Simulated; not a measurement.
# B2Ru3, ωPBEh: a self-consistent calculation at fixed positions

Program: an electronic-structure code (development build), plane waves with its own PAW datasets. The cell is a crystal's, with a point defect. It was generated, and needn't be a real material.

## Input

Lengths are in Å, energies in eV and positions fractional. Keys for the starting density, mixing and convergence are left out.

```yaml
crystal:
  lattice:
    - [5.461252, 0.045618, 0.007434]
    - [-2.69112, 4.883766, -0.028964]
    - [0.004107, -0.016105, 3.101879]
  atoms:
    - { symbol: B, position: [0.329154, 0.670837, 0.012048], spin: 0.0 }
    - { symbol: B, position: [0.688161, 0.335982, 0.995075], spin: 0.0 }
    - { symbol: Ru, position: [0.511807, 0.984035, 0.469674], spin: 2.0 }
    - { symbol: Ru, position: [0.515738, 0.522263, 0.500293], spin: 2.0 }
    - { symbol: Ru, position: [0.989079, 0.491306, 0.479284], spin: 2.0 }
kpoints:
  mp_grid: { grid: [4, 4, 6], shift: [0, 0, 0] }
magnetization:
  spin_polarized: true
scf:
  occupations: { method: fermi_dirac }
hamiltonian:
  pseudopotentials: { kind: paw }
  xc: wpbeh
basis:
  ecutwfc: 420
```

## Result

- Free energy: -17944.4786 eV per cell, -3588.8957 eV per atom (its zero depends on the PAW datasets)
- Energy extrapolated to zero smearing: -17944.4452 eV per cell
- Valence electrons: 54
- k-points at the start of the run: 52
- Spin: collinear
- Total spin moment of the cell: about 4.1 μB

Electrons near each atom are the smooth valence density's integral over a sphere (radii in Å: B 1.15, Ru 1.40). The spheres may overlap, only waves up to 11 Å⁻¹ are summed, and the values aren't ionic charges. The spin moments are the program's own, from other spheres that don't overlap.

| Atom | Electrons | Spin moment, μB |
|---|---|---|
| B 1 | 3.04 | -0.10 |
| B 2 | 2.97 | -0.11 |
| Ru 3 | 15.15 | 1.12 |
| Ru 4 | 15.16 | 1.25 |
| Ru 5 | 15.26 | 1.05 |

Long-wave Fourier components of the smooth valence density, as its integral over the cell times exp(-iG·r), in electrons:

| h k l | d, Å | Re | Im |
|---|---|---|---|
| 0 1 0 | 4.906 | -15.0 | 2.46 |
| 1 0 0 | 4.805 | -14.6 | 3.20 |
| 1 -1 0 | 4.739 | -15.0 | 2.66 |
| 0 0 1 | 3.102 | -26.5 | -3.26 |
| 1 1 0 | 2.826 | -6.73 | -3.78 |
| 1 -2 0 | 2.786 | -6.02 | 0.44 |
| 2 -1 0 | 2.730 | -6.64 | -2.66 |
| 0 1 -1 | 2.634 | 7.23 | -1.07 |
| 0 1 1 | 2.610 | 7.59 | -2.01 |
| 1 0 -1 | 2.609 | 7.28 | -2.50 |
| 1 -1 1 | 2.604 | 7.21 | 1.09 |
| 1 0 1 | 2.603 | 7.45 | -1.45 |
| 1 -1 -1 | 2.586 | 6.43 | -4.30 |
| 0 2 0 | 2.453 | 21.8 | 0.33 |

This state isn't known to be the ground state.
